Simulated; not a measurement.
# RbF3V, HSE06: a self-consistent calculation at fixed positions

Program: an electronic-structure code (development build), plane waves with its own PAW datasets. The cell is strained, with displaced atoms. It was generated, and needn't be a real material.

## Input

Lengths are in Å, energies in eV and positions fractional. Keys for the starting density, mixing and convergence are left out.

```yaml
crystal:
  lattice:
    - [4.156712, 0.032484, -0.027748]
    - [0.032484, 4.100227, -0.003924]
    - [-0.027748, -0.003924, 4.133474]
  atoms:
    - { symbol: Rb, position: [0.996497, 0.011365, 0.997021] }
    - { symbol: F, position: [0.501231, 0.500555, 0.003396] }
    - { symbol: F, position: [0.000493, 0.494507, 0.490021] }
    - { symbol: F, position: [0.505187, 0.001328, 0.503495] }
    - { symbol: V, position: [0.486502, 0.497675, 0.508816], spin: 2.0 }
kpoints:
  mp_grid: { grid: [3, 3, 3], shift: [0, 0, 0] }
magnetization:
  spin_polarized: true
scf:
  occupations: { method: cold, width: 0.046 }
hamiltonian:
  pseudopotentials: { kind: paw }
  xc: hse06
basis:
  ecutwfc: 420
```

## Result

The hybrid ran on the mesh above. Its free energy and density were then corrected to a 4×5×4 mesh, by adding the change that a PBE run showed between the two meshes.

- Free energy: -8611.9887 eV per cell, -1722.3977 eV per atom (its zero depends on the PAW datasets)
- Valence electrons: 43
- k-points at the start of the run: 14
- Spin: collinear
- Total spin moment of the cell: about 3.0 μB

Electrons near each atom are the smooth valence density's integral over a sphere (radii in Å: Rb 1.40, F 0.96, V 1.40). The spheres may overlap, only waves up to 11 Å⁻¹ are summed, and the values aren't ionic charges. The spin moments are the program's own, from other spheres that don't overlap.

| Atom | Electrons | Spin moment, μB |
|---|---|---|
| Rb 1 | 7.50 | 0.00 |
| F 2 | 6.79 | 0.03 |
| F 3 | 6.78 | 0.03 |
| F 4 | 6.79 | 0.03 |
| V 5 | 12.35 | 2.23 |

Long-wave Fourier components of the smooth valence density, as its integral over the cell times exp(-iG·r), in electrons:

| h k l | d, Å | Re | Im |
|---|---|---|---|
| 1 0 0 | 4.156 | -10.4 | -0.49 |
| 0 0 1 | 4.133 | -10.4 | 0.27 |
| 0 1 0 | 4.100 | -10.4 | -0.80 |
| 1 0 -1 | 2.950 | 6.82 | 1.41 |
| 1 1 0 | 2.942 | 6.82 | 0.62 |
| 0 1 -1 | 2.913 | 6.75 | -0.11 |
| 1 0 1 | 2.911 | 6.78 | -0.06 |
| 0 1 1 | 2.908 | 6.74 | 0.28 |
| 1 -1 0 | 2.896 | 6.70 | 1.27 |
| 1 1 -1 | 2.409 | 10.3 | -1.51 |
| 1 1 1 | 2.385 | 10.1 | -0.41 |
| 1 -1 -1 | 2.381 | 10.1 | -1.09 |
| 1 -1 1 | 2.363 | 9.97 | -0.01 |
| 2 0 0 | 2.078 | 20.6 | 0.76 |

This state isn't known to be the ground state. A hybrid can settle in a wrong state on a partly filled d or f shell, so these values are doubtful.
